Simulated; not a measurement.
# Hg3S8As2Cd2, r2SCAN: a self-consistent calculation at fixed positions

Program: an electronic-structure code (development build), plane waves with its own PAW datasets. The cell is a crystal's, with a point defect. It was generated, and needn't be a real material.

## Input

Lengths are in Å, energies in eV and positions fractional. Keys for the starting density, mixing and convergence are left out.

```yaml
crystal:
  lattice:
    - [4.872456, 4.263755, -0.040833]
    - [4.747561, -4.120426, -0.033379]
    - [0.857804, 0.020258, -9.734092]
  atoms:
    - { symbol: Hg, position: [0.643142, 0.381582, 0.507788] }
    - { symbol: Hg, position: [0.156336, 0.823172, 0.515024] }
    - { symbol: S, position: [0.479776, 0.518993, 0.979115] }
    - { symbol: As, position: [0.090231, 0.422154, 0.281213] }
    - { symbol: As, position: [0.609151, 0.878321, 0.725798] }
    - { symbol: S, position: [0.254953, 0.259507, 0.451353] }
    - { symbol: S, position: [0.717114, 0.752, 0.562743] }
    - { symbol: S, position: [0.249481, 0.243975, 0.081685] }
    - { symbol: Hg, position: [0.706467, 0.774371, 0.924091] }
    - { symbol: S, position: [0.754229, 0.377131, 0.268959] }
    - { symbol: S, position: [0.603505, 0.248754, 0.737986] }
    - { symbol: S, position: [0.182794, 0.779231, 0.260387] }
    - { symbol: S, position: [0.242467, 0.867086, 0.753482] }
    - { symbol: Cd, position: [0.637642, 0.946491, 0.237914] }
    - { symbol: Cd, position: [0.024316, 0.361076, 0.785384] }
kpoints:
  mp_grid: { grid: [3, 3, 2], shift: [0.5, 0.0, 0.5] }
magnetization:
  spin_polarized: false
scf:
  occupations: { method: cold, width: 0.1185 }
  lower_state_search: "off"
hamiltonian:
  pseudopotentials: { kind: paw }
  xc: r2scan
basis:
  ecutwfc: 500
```

## Result

- Free energy: -74989.6623 eV per cell, -4999.3108 eV per atom (its zero depends on the PAW datasets)
- Energy extrapolated to zero smearing: -74989.6633 eV per cell
- Valence electrons: 178
- k-points at the start of the run: 9
- Spin: not polarised

Electrons near each atom are the smooth valence density's integral over a sphere (radii in Å: Hg 1.40, S 1.32, As 1.40, Cd 1.40). The spheres may overlap, only waves up to 11 Å⁻¹ are summed, and the values aren't ionic charges.

| Atom | Electrons |
|---|---|
| Hg 1 | 18.72 |
| Hg 2 | 18.53 |
| S 3 | 5.18 |
| As 4 | 14.22 |
| As 5 | 15.21 |
| S 6 | 5.34 |
| S 7 | 5.83 |
| S 8 | 5.05 |
| Hg 9 | 18.94 |
| S 10 | 5.32 |
| S 11 | 5.31 |
| S 12 | 5.15 |
| S 13 | 5.19 |
| Cd 14 | 18.47 |
| Cd 15 | 18.48 |

Long-wave Fourier components of the smooth valence density, as its integral over the cell times exp(-iG·r), in electrons:

| h k l | d, Å | Re | Im |
|---|---|---|---|
| 0 0 1 | 9.727 | -21.5 | 9.62 |
| 1 0 0 | 6.400 | -6.68 | 21.1 |
| 0 1 0 | 6.216 | -3.51 | 12.3 |
| 1 0 1 | 5.513 | -13.2 | 10.3 |
| 0 1 1 | 5.389 | -4.63 | 5.16 |
| 1 0 -1 | 5.194 | 4.89 | 11.4 |
| 0 1 -1 | 5.099 | 10.3 | 6.53 |
| 0 0 2 | 4.864 | -17.4 | 12.3 |
| 1 1 0 | 4.787 | -31.0 | -7.03 |
| 1 1 1 | 4.467 | -18.2 | -4.80 |
| 1 -1 0 | 4.191 | -11.8 | 19.3 |
| 1 1 -1 | 4.141 | -54.7 | -0.85 |
| 1 0 2 | 3.999 | -14.6 | 6.12 |
| 0 1 2 | 3.949 | -10.6 | -0.42 |

This state isn't known to be the ground state.
